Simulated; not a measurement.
# Mo2As4, PBE: a self-consistent calculation at fixed positions

Program: an electronic-structure code (development build), plane waves with its own PAW datasets. The cell matches entry 1528382 of the Crystallography Open Database, at 1.026 times its volume per atom.

## Input

Lengths are in Å, energies in eV and positions fractional. Keys for the starting density, mixing and convergence are left out.

```yaml
crystal:
  lattice:
    - [0.0, 3.328125, 0.0]
    - [4.572138, -1.664063, 0.0]
    - [-0.756967, 1.664063, -6.784665]
  atoms:
    - { symbol: Mo, position: [0.8452, 0.3922, 0.7018] }
    - { symbol: Mo, position: [0.1548, 0.6078, 0.2982] }
    - { symbol: As, position: [0.1665, 0.2568, 0.9688] }
    - { symbol: As, position: [0.8785, 0.7432, 0.0312] }
    - { symbol: As, position: [0.5933, 0.8021, 0.6067] }
    - { symbol: As, position: [0.3979, 0.1979, 0.3933] }
kpoints:
  mp_grid: { grid: [6, 4, 3], shift: [0.0, 0.0, 0.5] }
magnetization:
  spin_polarized: false
scf:
  occupations: { method: gaussian, width: 0.056 }
  lower_state_search: "off"
hamiltonian:
  pseudopotentials: { kind: paw }
  xc: pbe
basis:
  ecutwfc: 420
```

## Result

- Free energy: -29338.0380 eV per cell, -4889.6730 eV per atom (its zero depends on the PAW datasets)
- Energy extrapolated to zero smearing: -29338.0361 eV per cell
- Valence electrons: 88
- k-points at the start of the run: 38
- Spin: not polarised

Electrons near each atom are the smooth valence density's integral over a sphere (radii in Å: Mo 1.40, As 1.40). The spheres may overlap, only waves up to 11 Å⁻¹ are summed, and the values aren't ionic charges.

| Atom | Electrons |
|---|---|
| Mo 1 | 12.79 |
| Mo 2 | 12.79 |
| As 3 | 14.28 |
| As 4 | 14.28 |
| As 5 | 14.18 |
| As 6 | 14.18 |

Long-wave Fourier components of the smooth valence density, as the integral over the cell of the density times exp(-iG·r), in electrons:

| h k l | d, Å | Re | Im |
|---|---|---|---|
| 0 0 1 | 6.785 | -1.95 | 0.00 |
| 0 1 0 | 4.544 | -9.65 | 0.00 |
| 0 1 -1 | 3.985 | -4.84 | 0.00 |
| 0 1 1 | 3.596 | -0.25 | 0.00 |
| 0 0 2 | 3.392 | 10.5 | 0.00 |
| 1 -1 1 | 3.071 | 4.75 | -2.23 |
| 1 0 0 | 3.071 | 4.75 | -2.23 |
| 1 0 1 | 3.020 | 5.94 | -2.00 |
| 1 -1 0 | 3.020 | 5.94 | -2.00 |
| 0 1 -2 | 2.876 | -10.1 | 0.00 |
| 1 0 -1 | 2.618 | 34.6 | -0.65 |
| 1 -1 2 | 2.618 | 34.6 | -0.65 |
| 0 1 2 | 2.584 | 27.8 | 0.00 |
| 1 0 2 | 2.526 | 21.9 | -2.00 |

This state isn't known to be the ground state.
